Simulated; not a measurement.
# Sb4Pd2Nd2LuBi2O4Br, PBE: a self-consistent calculation at fixed positions

Program: an electronic-structure code (development build), plane waves with its own PAW datasets. The cell is a stack of two films. It was generated, and needn't be a real material.

## Input

Lengths are in Å, energies in eV and positions fractional. Keys for the starting density, mixing and convergence are left out.

```yaml
crystal:
  lattice:
    - [9.496152, -0.021745, 0.059795]
    - [0.009566, -4.177583, -0.012834]
    - [0.05569, 0.02717, 8.759286]
  atoms:
    - { symbol: Sb, position: [0.519756, 0.156212, 0.421944] }
    - { symbol: Sb, position: [0.496312, 0.663824, 0.136292] }
    - { symbol: Pd, position: [0.999645, 0.148729, 0.42808] }
    - { symbol: Pd, position: [0.008295, 0.574595, 0.139043] }
    - { symbol: Nd, position: [0.260906, 0.183165, 0.141968] }
    - { symbol: Nd, position: [0.748663, 0.650473, 0.415003] }
    - { symbol: Sb, position: [0.656871, 0.101946, 0.14767] }
    - { symbol: Sb, position: [0.333821, 0.635198, 0.417839] }
    - { symbol: Lu, position: [0.157744, 0.393901, 0.845021] }
    - { symbol: Bi, position: [0.886808, 0.908318, 0.668216] }
    - { symbol: Bi, position: [0.430779, 0.893866, 0.685975] }
    - { symbol: O, position: [0.016605, 0.391558, 0.671898] }
    - { symbol: O, position: [0.008002, 0.874292, 0.873448] }
    - { symbol: O, position: [0.306598, 0.381598, 0.65587] }
    - { symbol: O, position: [0.313433, 0.887761, 0.869405] }
    - { symbol: Br, position: [0.670873, 0.414696, 0.8823] }
kpoints:
  mp_grid: { grid: [2, 4, 2], shift: [0.5, 0.0, 0.5] }
magnetization:
  spin_polarized: false
scf:
  occupations: { method: fermi_dirac }
  lower_state_search: "off"
hamiltonian:
  pseudopotentials: { kind: paw }
  xc: pbe
basis:
  ecutwfc: 420
```

## Result

- Free energy: -99115.5022 eV per cell, -6194.7189 eV per atom (its zero depends on the PAW datasets)
- Energy extrapolated to zero smearing: -99114.8070 eV per cell
- Valence electrons: 210
- k-points at the start of the run: 8
- Spin: not polarised

Electrons near each atom are the smooth valence density's integral over a sphere (radii in Å: Sb 1.40, Pd 1.40, Nd 1.40, Lu 1.40, Bi 1.40, O 0.95, Br 1.40). The spheres may overlap, only waves up to 11 Å⁻¹ are summed, and the values aren't ionic charges.

| Atom | Electrons |
|---|---|
| Sb 1 | 13.52 |
| Sb 2 | 13.50 |
| Pd 3 | 17.15 |
| Pd 4 | 17.03 |
| Nd 5 | 11.64 |
| Nd 6 | 11.69 |
| Sb 7 | 13.44 |
| Sb 8 | 13.28 |
| Lu 9 | 23.07 |
| Bi 10 | 12.88 |
| Bi 11 | 13.09 |
| O 12 | 5.63 |
| O 13 | 5.55 |
| O 14 | 5.64 |
| O 15 | 5.70 |
| Br 16 | 6.11 |

Long-wave Fourier components of the smooth valence density, as its integral over the cell times exp(-iG·r), in electrons:

| h k l | d, Å | Re | Im |
|---|---|---|---|
| 1 0 0 | 9.495 | 5.93 | -22.7 |
| 0 0 1 | 8.759 | -6.33 | -5.07 |
| 1 0 1 | 6.479 | 24.1 | 5.66 |
| 1 0 -1 | 6.398 | -13.5 | -30.3 |
| 2 0 0 | 4.748 | 23.7 | -1.29 |
| 0 0 2 | 4.379 | -9.11 | 1.35 |
| 2 0 1 | 4.196 | -17.5 | -43.6 |
| 0 1 0 | 4.178 | -6.77 | -6.24 |
| 2 0 -1 | 4.152 | -3.10 | -20.7 |
| 1 0 2 | 3.996 | 9.28 | 17.5 |
| 1 0 -2 | 3.958 | -15.5 | -1.15 |
| 1 1 0 | 3.830 | -24.1 | 6.44 |
| 1 -1 0 | 3.817 | -3.50 | 30.2 |
| 0 1 -1 | 3.780 | -16.2 | -0.59 |

This state isn't known to be the ground state.
